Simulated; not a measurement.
# Lu8Si8Au8, a composed functional: a self-consistent calculation at fixed positions

Program: an electronic-structure code (development build), plane waves with its own PAW datasets. The cell is strained, with displaced atoms. It was generated, and needn't be a real material.

## Input

Lengths are in Å, energies in eV and positions fractional. Keys for the starting density, mixing and convergence are left out.

```yaml
crystal:
  lattice:
    - [4.284959, 7.478172, 0.034041]
    - [-4.320836, 7.498886, 0.020206]
    - [0.011593, 0.026244, 7.240383]
  atoms:
    - { symbol: Lu, position: [0.00505, 0.993433, 0.003109] }
    - { symbol: Lu, position: [0.023035, 0.487673, 0.010376] }
    - { symbol: Lu, position: [0.522877, 0.991944, 0.011206] }
    - { symbol: Lu, position: [0.519148, 0.474122, 0.010331] }
    - { symbol: Lu, position: [0.997278, 0.009724, 0.511878] }
    - { symbol: Lu, position: [0.009325, 0.490269, 0.505764] }
    - { symbol: Lu, position: [0.502654, 0.00778, 0.491897] }
    - { symbol: Lu, position: [0.491998, 0.512879, 0.509431] }
    - { symbol: Si, position: [0.158905, 0.163389, 0.314462] }
    - { symbol: Si, position: [0.160997, 0.668781, 0.299962] }
    - { symbol: Si, position: [0.660927, 0.15561, 0.310628] }
    - { symbol: Si, position: [0.679288, 0.659183, 0.295743] }
    - { symbol: Si, position: [0.15629, 0.165759, 0.701957] }
    - { symbol: Si, position: [0.173236, 0.663366, 0.70046] }
    - { symbol: Si, position: [0.660531, 0.176743, 0.70533] }
    - { symbol: Si, position: [0.668323, 0.673481, 0.696235] }
    - { symbol: Au, position: [0.334404, 0.332983, 0.210531] }
    - { symbol: Au, position: [0.319358, 0.835237, 0.21675] }
    - { symbol: Au, position: [0.834644, 0.349971, 0.236199] }
    - { symbol: Au, position: [0.829778, 0.839705, 0.233587] }
    - { symbol: Au, position: [0.332796, 0.332499, 0.769829] }
    - { symbol: Au, position: [0.336151, 0.83021, 0.772672] }
    - { symbol: Au, position: [0.822294, 0.341323, 0.7551] }
    - { symbol: Au, position: [0.818478, 0.836322, 0.781683] }
kpoints:
  mp_grid: { grid: [3, 3, 3], shift: [0.0, 0.0, 0.5] }
magnetization:
  spin_polarized: false
scf:
  occupations: { method: fermi_dirac, width: 0.059 }
  lower_state_search: "off"
hamiltonian:
  pseudopotentials: { kind: paw }
  xc: { exchange: r2scan, correlation: pbesol }
basis:
  ecutwfc: 500
```

## Result

- Free energy: -228610.3576 eV per cell, -9525.4316 eV per atom (its zero depends on the PAW datasets)
- Energy extrapolated to zero smearing: -228610.3355 eV per cell
- Valence electrons: 384
- k-points at the start of the run: 14
- Spin: not polarised

Electrons near each atom are the smooth valence density's integral over a sphere (radii in Å: Lu 1.40, Si 1.40, Au 1.40). The spheres may overlap, only waves up to 11 Å⁻¹ are summed, and the values aren't ionic charges.

| Atom | Electrons |
|---|---|
| Lu 1 | 22.79 |
| Lu 2 | 22.83 |
| Lu 3 | 22.85 |
| Lu 4 | 22.81 |
| Lu 5 | 22.95 |
| Lu 6 | 22.95 |
| Lu 7 | 22.95 |
| Lu 8 | 22.93 |
| Si 9 | 3.53 |
| Si 10 | 3.51 |
| Si 11 | 3.57 |
| Si 12 | 3.56 |
| Si 13 | 3.52 |
| Si 14 | 3.49 |
| Si 15 | 3.58 |
| Si 16 | 3.57 |
| Au 17 | 18.12 |
| Au 18 | 18.05 |
| Au 19 | 18.14 |
| Au 20 | 18.18 |
| Au 21 | 18.11 |
| Au 22 | 18.07 |
| Au 23 | 18.14 |
| Au 24 | 18.10 |

Long-wave Fourier components of the smooth valence density, as the integral over the cell of the density times exp(-iG·r), in electrons:

| h k l | d, Å | Re | Im |
|---|---|---|---|
| 1 1 0 | 7.488 | -1.15 | 4.09 |
| 0 1 0 | 7.477 | -0.97 | -4.52 |
| 1 0 0 | 7.446 | -1.22 | 1.38 |
| 0 0 1 | 7.240 | 11.3 | -1.74 |
| 1 1 1 | 5.224 | -0.18 | 11.9 |
| 1 0 1 | 5.208 | -3.17 | -1.33 |
| 0 1 1 | 5.204 | 1.94 | 0.29 |
| 0 1 -1 | 5.199 | 0.90 | 2.27 |
| 1 1 -1 | 5.186 | -2.65 | 3.48 |
| 1 0 -1 | 5.174 | -1.79 | 0.19 |
| 1 2 0 | 4.327 | 0.87 | 6.53 |
| 2 1 0 | 4.309 | 0.15 | -7.41 |
| 1 -1 0 | 4.303 | 0.02 | 5.46 |
| 2 2 0 | 3.744 | 91.2 | -93.4 |

This state isn't known to be the ground state.
